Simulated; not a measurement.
# Cs2Sm2Mn2Se6, PBE: a self-consistent calculation at fixed positions

Program: an electronic-structure code (development build), plane waves with its own PAW datasets. The cell is a slab in vacuum. It was generated, and needn't be a real material.

## Input

Lengths are in Å, energies in eV and positions fractional. Keys for the starting density, mixing and convergence are left out.

```yaml
crystal:
  lattice:
    - [4.156862, 0.0, 0.0]
    - [0.155623, 11.462568, 0.0]
    - [0.0, 0.0, 20.106108]
  atoms:
    - { symbol: Cs, position: [0.213089, 0.257484, 0.358002] }
    - { symbol: Cs, position: [0.683932, 0.738898, 0.338722] }
    - { symbol: Sm, position: [0.188363, 0.992785, 0.150252] }
    - { symbol: Sm, position: [0.256525, 0.504627, 0.156661] }
    - { symbol: Mn, position: [0.699342, 0.253479, 0.177331] }
    - { symbol: Mn, position: [0.732986, 0.759403, 0.109151] }
    - { symbol: Se, position: [0.731956, 0.062614, 0.239294] }
    - { symbol: Se, position: [0.750901, 0.568307, 0.039575] }
    - { symbol: Se, position: [0.719447, 0.951207, 0.056467] }
    - { symbol: Se, position: [0.736701, 0.434124, 0.233731] }
    - { symbol: Se, position: [0.231522, 0.252576, 0.094592] }
    - { symbol: Se, position: [0.188964, 0.760661, 0.185681] }
kpoints:
  mp_grid: { grid: [4, 2, 1], shift: [0.5, 0.5, 0.0] }
magnetization:
  spin_polarized: false
scf:
  occupations: { method: fermi_dirac }
  lower_state_search: "off"
hamiltonian:
  pseudopotentials: { kind: paw }
  xc: pbe
basis:
  ecutwfc: 420
```

## Result

- Free energy: -68442.0941 eV per cell, -5703.5078 eV per atom (its zero depends on the PAW datasets)
- Energy extrapolated to zero smearing: -68441.1550 eV per cell
- Valence electrons: 176
- k-points at the start of the run: 4
- Spin: not polarised

Electrons near each atom are the smooth valence density's integral over a sphere (radii in Å: Cs 1.40, Sm 1.40, Mn 1.40, Se 1.40). The spheres may overlap, only waves up to 11 Å⁻¹ are summed, and the values aren't ionic charges.

| Atom | Electrons |
|---|---|
| Cs 1 | 6.67 |
| Cs 2 | 6.67 |
| Sm 3 | 13.75 |
| Sm 4 | 13.70 |
| Mn 5 | 14.25 |
| Mn 6 | 14.22 |
| Se 7 | 15.07 |
| Se 8 | 14.81 |
| Se 9 | 15.01 |
| Se 10 | 15.21 |
| Se 11 | 14.86 |
| Se 12 | 15.09 |

Long-wave Fourier components of the smooth valence density, as its integral over the cell times exp(-iG·r), in electrons:

| h k l | d, Å | Re | Im |
|---|---|---|---|
| 0 0 1 | 20.106 | 78.5 | -127 |
| 0 1 0 | 11.463 | 1.17 | 0.01 |
| 0 0 2 | 10.053 | -31.8 | -86.6 |
| 0 1 1 | 9.958 | -4.36 | 7.21 |
| 0 1 -1 | 9.958 | 7.24 | 10.8 |
| 0 1 2 | 7.558 | 4.48 | 9.88 |
| 0 1 -2 | 7.558 | -5.62 | 18.1 |
| 0 0 3 | 6.702 | -39.6 | -23.1 |
| 0 1 3 | 5.786 | 9.35 | 1.28 |
| 0 1 -3 | 5.786 | -15.1 | 9.54 |
| 0 2 0 | 5.731 | -0.62 | 2.48 |
| 0 2 1 | 5.512 | 13.9 | 4.60 |
| 0 2 -1 | 5.512 | 5.74 | -3.37 |
| 0 0 4 | 5.027 | -17.3 | 4.82 |

This state isn't known to be the ground state.
